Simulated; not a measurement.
# Cl8Tl2PdHg2, r2SCAN: a self-consistent calculation at fixed positions

Program: an electronic-structure code (development build), plane waves with its own PAW datasets. The cell matches entry 1530144 of the Crystallography Open Database, at 0.980 times its volume per atom.

## Input

Lengths are in Å, energies in eV and positions fractional. Keys for the starting density, mixing and convergence are left out.

```yaml
crystal:
  lattice:
    - [5.641449, 3.341756, 0.0]
    - [5.641449, -3.341756, 0.0]
    - [3.205056, 0.0, -9.141969]
  atoms:
    - { symbol: Cl, position: [0.9177, 0.9177, 0.695] }
    - { symbol: Cl, position: [0.0823, 0.0823, 0.305] }
    - { symbol: Tl, position: [0.3982, 0.3982, 0.8356] }
    - { symbol: Tl, position: [0.6018, 0.6018, 0.1644] }
    - { symbol: Pd, position: [0.0, 0.0, 0.0] }
    - { symbol: Cl, position: [0.3494, 0.3494, 0.494] }
    - { symbol: Cl, position: [0.6506, 0.6506, 0.506] }
    - { symbol: Hg, position: [0.134, 0.134, 0.5993] }
    - { symbol: Hg, position: [0.866, 0.866, 0.4007] }
    - { symbol: Cl, position: [0.8965, 0.3759, 0.8711] }
    - { symbol: Cl, position: [0.6241, 0.1035, 0.1289] }
    - { symbol: Cl, position: [0.1035, 0.6241, 0.1289] }
    - { symbol: Cl, position: [0.3759, 0.8965, 0.8711] }
kpoints:
  mp_grid: { grid: [3, 3, 2], shift: [0.5, 0.5, 0.0] }
magnetization:
  spin_polarized: false
scf:
  occupations: { method: fermi_dirac }
  lower_state_search: "off"
hamiltonian:
  pseudopotentials: { kind: paw }
  xc: r2scan
basis:
  ecutwfc: 500
```

## Result

- Free energy: -66238.6595 eV per cell, -5095.2815 eV per atom (its zero depends on the PAW datasets)
- Energy extrapolated to zero smearing: -66238.6594 eV per cell
- Valence electrons: 140
- k-points at the start of the run: 8
- Spin: not polarised

Electrons near each atom are the smooth valence density's integral over a sphere (radii in Å: Cl 1.28, Tl 1.40, Pd 1.40, Hg 1.40). The spheres may overlap, only waves up to 11 Å⁻¹ are summed, and the values aren't ionic charges.

| Atom | Electrons |
|---|---|
| Cl 1 | 6.24 |
| Cl 2 | 6.24 |
| Tl 3 | 11.11 |
| Tl 4 | 11.11 |
| Pd 5 | 17.49 |
| Cl 6 | 6.24 |
| Cl 7 | 6.24 |
| Hg 8 | 18.58 |
| Hg 9 | 18.58 |
| Cl 10 | 6.26 |
| Cl 11 | 6.26 |
| Cl 12 | 6.26 |
| Cl 13 | 6.26 |

Long-wave Fourier components of the smooth valence density, as its integral over the cell times exp(-iG·r), in electrons:

| h k l | d, Å | Re | Im |
|---|---|---|---|
| 0 0 1 | 9.142 | -0.66 | 0.00 |
| 1 0 0 | 5.661 | 25.9 | 0.00 |
| 0 1 0 | 5.661 | 25.9 | 0.00 |
| 1 1 1 | 5.451 | 31.3 | 0.00 |
| 1 1 0 | 5.324 | 16.5 | 0.00 |
| 1 0 1 | 5.243 | 13.0 | 0.00 |
| 0 1 1 | 5.243 | 13.0 | 0.00 |
| 0 0 2 | 4.571 | 17.0 | 0.00 |
| 1 0 -1 | 4.473 | -25.8 | 0.00 |
| 0 1 -1 | 4.473 | -25.8 | 0.00 |
| 1 1 2 | 4.228 | -16.3 | 0.00 |
| 1 1 -1 | 4.054 | 9.57 | 0.00 |
| 1 0 2 | 3.908 | 7.42 | 0.00 |
| 0 1 2 | 3.908 | 7.42 | 0.00 |

This state isn't known to be the ground state.
